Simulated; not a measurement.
# Li4Ge2Ba2, r2SCAN with spin-orbit coupling: a self-consistent calculation at fixed positions

Program: an electronic-structure code (development build), plane waves with its own PAW datasets. The cell is a known structure type with other elements put in, then strained and with its atoms displaced. It was generated, and needn't be a real material.

## Input

Lengths are in Å, energies in eV and positions fractional. Keys for the starting density, mixing and convergence are left out.

```yaml
crystal:
  lattice:
    - [4.791724, -0.000516, -0.014412]
    - [-0.000734, 6.866089, 0.011711]
    - [-0.019004, 0.010843, 6.402705]
  atoms:
    - { symbol: Li, position: [0.028796, 0.240164, 0.595242] }
    - { symbol: Li, position: [0.982752, 0.754775, 0.571132] }
    - { symbol: Li, position: [0.531972, 0.240488, 0.403149] }
    - { symbol: Li, position: [0.464987, 0.783924, 0.42499] }
    - { symbol: Ge, position: [0.023217, 0.52464, 0.280585] }
    - { symbol: Ge, position: [0.548347, 0.982308, 0.704517] }
    - { symbol: Ba, position: [0.979536, 0.02229, 0.120293] }
    - { symbol: Ba, position: [0.473623, 0.477444, 0.902461] }
kpoints:
  mp_grid: { grid: [4, 3, 3], shift: [0.5, 0.0, 0.0] }
magnetization:
  noncollinear: true
  spin_orbit: true
scf:
  occupations: { method: fermi_dirac, width: 0.0695 }
hamiltonian:
  pseudopotentials: { kind: paw_fr }
  xc: r2scan
basis:
  ecutwfc: 500
```

## Result

- Free energy: -21325.5661 eV per cell, -2665.6958 eV per atom (its zero depends on the PAW datasets)
- Energy extrapolated to zero smearing: -21325.5533 eV per cell
- Valence electrons: 60
- k-points at the start of the run: 18
- Spin: spinor wavefunctions, with every site's spin moment under 0.01 μB

Electrons near each atom are the smooth valence density's integral over a sphere (radii in Å: Li 1.40, Ge 1.40, Ba 1.40). The spheres may overlap, only waves up to 11 Å⁻¹ are summed, and the values aren't ionic charges.

| Atom | Electrons |
|---|---|
| Li 1 | 2.57 |
| Li 2 | 2.72 |
| Li 3 | 2.64 |
| Li 4 | 2.79 |
| Ge 5 | 12.83 |
| Ge 6 | 12.88 |
| Ba 7 | 7.35 |
| Ba 8 | 7.35 |

Long-wave Fourier components of the smooth valence density, as the integral over the cell of the density times exp(-iG·r), in electrons:

| h k l | d, Å | Re | Im |
|---|---|---|---|
| 0 1 0 | 6.866 | 1.02 | 1.25 |
| 0 0 1 | 6.403 | -3.40 | -1.21 |
| 1 0 0 | 4.792 | 0.48 | 1.44 |
| 0 1 1 | 4.691 | -1.92 | 13.1 |
| 0 1 -1 | 4.675 | -2.84 | -17.8 |
| 1 -1 0 | 3.930 | -12.2 | 5.70 |
| 1 1 0 | 3.929 | -11.9 | 6.91 |
| 1 0 -1 | 3.847 | 4.21 | 22.4 |
| 1 0 1 | 3.825 | -3.36 | -23.6 |
| 0 2 0 | 3.433 | 20.7 | -0.42 |
| 1 -1 -1 | 3.360 | 15.3 | -1.86 |
| 1 1 -1 | 3.353 | 10.2 | 0.79 |
| 1 1 1 | 3.344 | 11.8 | -1.07 |
| 1 -1 1 | 3.339 | 7.47 | 1.60 |

This state isn't known to be the ground state.
